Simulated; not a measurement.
# Cd2As2Se6, r2SCAN: a self-consistent calculation at fixed positions

Program: an electronic-structure code (development build), plane waves with its own PAW datasets. The cell is a known structure type with other elements put in, then strained and with its atoms displaced. It was generated, and needn't be a real material.

## Input

Lengths are in Å, energies in eV and positions fractional. Keys for the starting density, mixing and convergence are left out.

```yaml
crystal:
  lattice:
    - [3.337854, 5.56885, -0.020434]
    - [-3.159788, 5.466043, -0.080542]
    - [-3.156402, 1.72689, 7.039226]
  atoms:
    - { symbol: Cd, position: [0.32981, 0.33805, 0.000977] }
    - { symbol: Cd, position: [0.681035, 0.662148, 0.002257] }
    - { symbol: As, position: [0.035884, 0.870311, 0.186879] }
    - { symbol: As, position: [0.926571, 0.125722, 0.825263] }
    - { symbol: Se, position: [0.789641, 0.138699, 0.273003] }
    - { symbol: Se, position: [0.096964, 0.508918, 0.261209] }
    - { symbol: Se, position: [0.370267, 0.876426, 0.257923] }
    - { symbol: Se, position: [0.261841, 0.854665, 0.744101] }
    - { symbol: Se, position: [0.901352, 0.473386, 0.756329] }
    - { symbol: Se, position: [0.576359, 0.18102, 0.736173] }
kpoints:
  mp_grid: { grid: [4, 4, 3], shift: [0.5, 0.5, 0.0] }
magnetization:
  spin_polarized: false
scf:
  occupations: { method: fermi_dirac }
  lower_state_search: "off"
hamiltonian:
  pseudopotentials: { kind: paw }
  xc: r2scan
basis:
  ecutwfc: 500
```

## Result

- Free energy: -59133.5729 eV per cell, -5913.3573 eV per atom (its zero depends on the PAW datasets)
- Energy extrapolated to zero smearing: -59133.5729 eV per cell
- Valence electrons: 166
- k-points at the start of the run: 24
- Spin: not polarised

Electrons near each atom are the smooth valence density's integral over a sphere (radii in Å: Cd 1.40, As 1.40, Se 1.40). The spheres may overlap, only waves up to 11 Å⁻¹ are summed, and the values aren't ionic charges.

| Atom | Electrons |
|---|---|
| Cd 1 | 18.57 |
| Cd 2 | 18.58 |
| As 3 | 15.28 |
| As 4 | 14.96 |
| Se 5 | 15.35 |
| Se 6 | 15.54 |
| Se 7 | 15.11 |
| Se 8 | 15.04 |
| Se 9 | 15.53 |
| Se 10 | 15.15 |

Long-wave Fourier components of the smooth valence density, as its integral over the cell times exp(-iG·r), in electrons:

| h k l | d, Å | Re | Im |
|---|---|---|---|
| 0 0 1 | 7.084 | 43.0 | -0.70 |
| 1 0 0 | 5.494 | 11.7 | -0.65 |
| 1 1 0 | 5.362 | 7.86 | -0.98 |
| 0 1 1 | 5.310 | 7.92 | -3.21 |
| 1 0 -1 | 4.993 | 8.03 | 9.63 |
| 0 1 0 | 4.949 | 5.30 | -3.71 |
| 1 1 1 | 4.859 | 5.63 | 0.00 |
| 1 0 1 | 3.893 | -15.8 | -6.32 |
| 1 1 -1 | 3.861 | -23.5 | -1.00 |
| 0 1 2 | 3.781 | -17.4 | 2.29 |
| 0 0 2 | 3.542 | -55.3 | 4.77 |
| 0 1 -1 | 3.409 | -28.1 | 4.41 |
| 1 0 -2 | 3.391 | -21.3 | -1.45 |
| 1 1 2 | 3.337 | -21.6 | 4.97 |

This state isn't known to be the ground state.
